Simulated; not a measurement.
# CeSi2CrP, a composed functional: a self-consistent calculation at fixed positions

Program: an electronic-structure code (development build), plane waves with its own PAW datasets. The cell is a crystal's, with a point defect. It was generated, and needn't be a real material.

## Input

Lengths are in Å, energies in eV and positions fractional. Keys for the starting density, mixing and convergence are left out.

```yaml
crystal:
  lattice:
    - [4.21572, -0.011145, -0.00808]
    - [-0.011145, 4.192932, -0.003549]
    - [-0.010643, -0.004675, 5.549781]
  atoms:
    - { symbol: Ce, position: [0.988136, 0.98021, 0.009484] }
    - { symbol: Si, position: [0.474398, 0.50236, 0.240267] }
    - { symbol: Si, position: [0.55981, 0.446634, 0.760704] }
    - { symbol: Cr, position: [0.49954, 0.962445, 0.535902] }
    - { symbol: P, position: [0.974094, 0.935542, 0.490056] }
kpoints:
  mp_grid: { grid: [4, 4, 3], shift: [0.5, 0.0, 0.0] }
magnetization:
  spin_polarized: false
scf:
  occupations: { method: fermi_dirac }
  lower_state_search: "off"
hamiltonian:
  pseudopotentials: { kind: paw }
  xc: { exchange: rpw86, correlation: lyp }
basis:
  ecutwfc: 420
```

## Result

- Free energy: -12096.1337 eV per cell, -2419.2267 eV per atom (its zero depends on the PAW datasets)
- Energy extrapolated to zero smearing: -12096.0289 eV per cell
- Valence electrons: 39
- k-points at the start of the run: 24
- Spin: not polarised

Electrons near each atom are the smooth valence density's integral over a sphere (radii in Å: Ce 1.40, Si 1.40, Cr 1.40, P 1.39). The spheres may overlap, only waves up to 11 Å⁻¹ are summed, and the values aren't ionic charges.

| Atom | Electrons |
|---|---|
| Ce 1 | 9.38 |
| Si 2 | 3.19 |
| Si 3 | 3.32 |
| Cr 4 | 14.05 |
| P 5 | 5.08 |

Long-wave Fourier components of the smooth valence density, as its integral over the cell times exp(-iG·r), in electrons:

| h k l | d, Å | Re | Im |
|---|---|---|---|
| 0 0 1 | 5.550 | -6.61 | 2.02 |
| 1 0 0 | 4.216 | -5.35 | 1.45 |
| 0 1 0 | 4.193 | 16.7 | 4.02 |
| 1 0 -1 | 3.363 | 13.6 | 2.80 |
| 1 0 1 | 3.351 | 12.1 | -2.58 |
| 0 1 -1 | 3.348 | -6.63 | -4.40 |
| 0 1 1 | 3.343 | -6.48 | -0.70 |
| 1 -1 0 | 2.981 | -1.00 | 1.04 |
| 1 1 0 | 2.965 | -1.09 | -0.23 |
| 0 0 2 | 2.775 | 11.6 | -4.20 |
| 1 -1 -1 | 2.628 | 10.3 | 0.44 |
| 1 -1 1 | 2.624 | 10.5 | -4.21 |
| 1 1 -1 | 2.619 | 9.84 | 4.05 |
| 1 1 1 | 2.611 | 11.1 | -0.19 |

This state isn't known to be the ground state.
